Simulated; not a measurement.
# MnInNi2, r2SCAN with spin-orbit coupling: a self-consistent calculation at fixed positions

Program: an electronic-structure code (development build), plane waves with its own PAW datasets. The cell is strained, with displaced atoms. It was generated, and needn't be a real material.

## Input

Lengths are in Å, energies in eV and positions fractional. Keys for the starting density, mixing and convergence are left out.

```yaml
crystal:
  lattice:
    - [0.052081, 2.987784, 3.124919]
    - [3.164796, 0.001995, 3.175005]
    - [3.156723, 3.029796, 0.010068]
  atoms:
    - { symbol: Mn, position: [0.486224, 0.470434, 0.525497] }
    - { symbol: In, position: [0.049113, 0.918702, 0.975602] }
    - { symbol: Ni, position: [0.284089, 0.131483, 0.33401] }
    - { symbol: Ni, position: [0.818669, 0.701316, 0.796455] }
kpoints:
  mp_grid: { grid: [5, 5, 5], shift: [0.5, 0.0, 0.5] }
magnetization:
  noncollinear: true
  spin_orbit: true
scf:
  occupations: { method: fermi_dirac }
hamiltonian:
  pseudopotentials: { kind: paw_fr }
  xc: r2scan
basis:
  ecutwfc: 500
```

## Result

- Free energy: -21189.6534 eV per cell, -5297.4134 eV per atom (its zero depends on the PAW datasets)
- Energy extrapolated to zero smearing: -21189.5112 eV per cell
- Valence electrons: 64
- k-points at the start of the run: 63
- Spin: spinor wavefunctions, with every site's spin moment under 0.01 μB

Electrons near each atom are the smooth valence density's integral over a sphere (radii in Å: Mn 1.40, In 1.40, Ni 1.38). The spheres may overlap, only waves up to 11 Å⁻¹ are summed, and the values aren't ionic charges.

| Atom | Electrons |
|---|---|
| Mn 1 | 14.34 |
| In 2 | 11.77 |
| Ni 3 | 17.69 |
| Ni 4 | 17.74 |

Long-wave Fourier components of the smooth valence density, as its integral over the cell times exp(-iG·r), in electrons:

| h k l | d, Å | Re | Im |
|---|---|---|---|
| 1 1 1 | 3.596 | -9.26 | 3.03 |
| 0 1 0 | 3.593 | 1.89 | 5.39 |
| 0 0 1 | 3.583 | -5.91 | 4.55 |
| 1 0 0 | 3.517 | -0.11 | -4.62 |
| 1 1 0 | 3.144 | -7.86 | -0.84 |
| 0 1 1 | 3.134 | -10.7 | 1.94 |
| 1 0 1 | 3.007 | -2.43 | 16.5 |
| 1 2 1 | 2.241 | 31.3 | 13.1 |
| 1 0 -1 | 2.199 | 34.6 | 1.52 |
| 0 1 -1 | 2.188 | 25.2 | 21.7 |
| 1 1 2 | 2.186 | 30.9 | -10.8 |
| 2 1 1 | 2.159 | 31.3 | -8.87 |
| 1 -1 0 | 2.154 | 26.2 | -21.2 |
| 1 2 0 | 1.902 | -10.9 | -7.24 |

A later search on this cell and these settings reached a lower state, so the state above isn't the ground state.
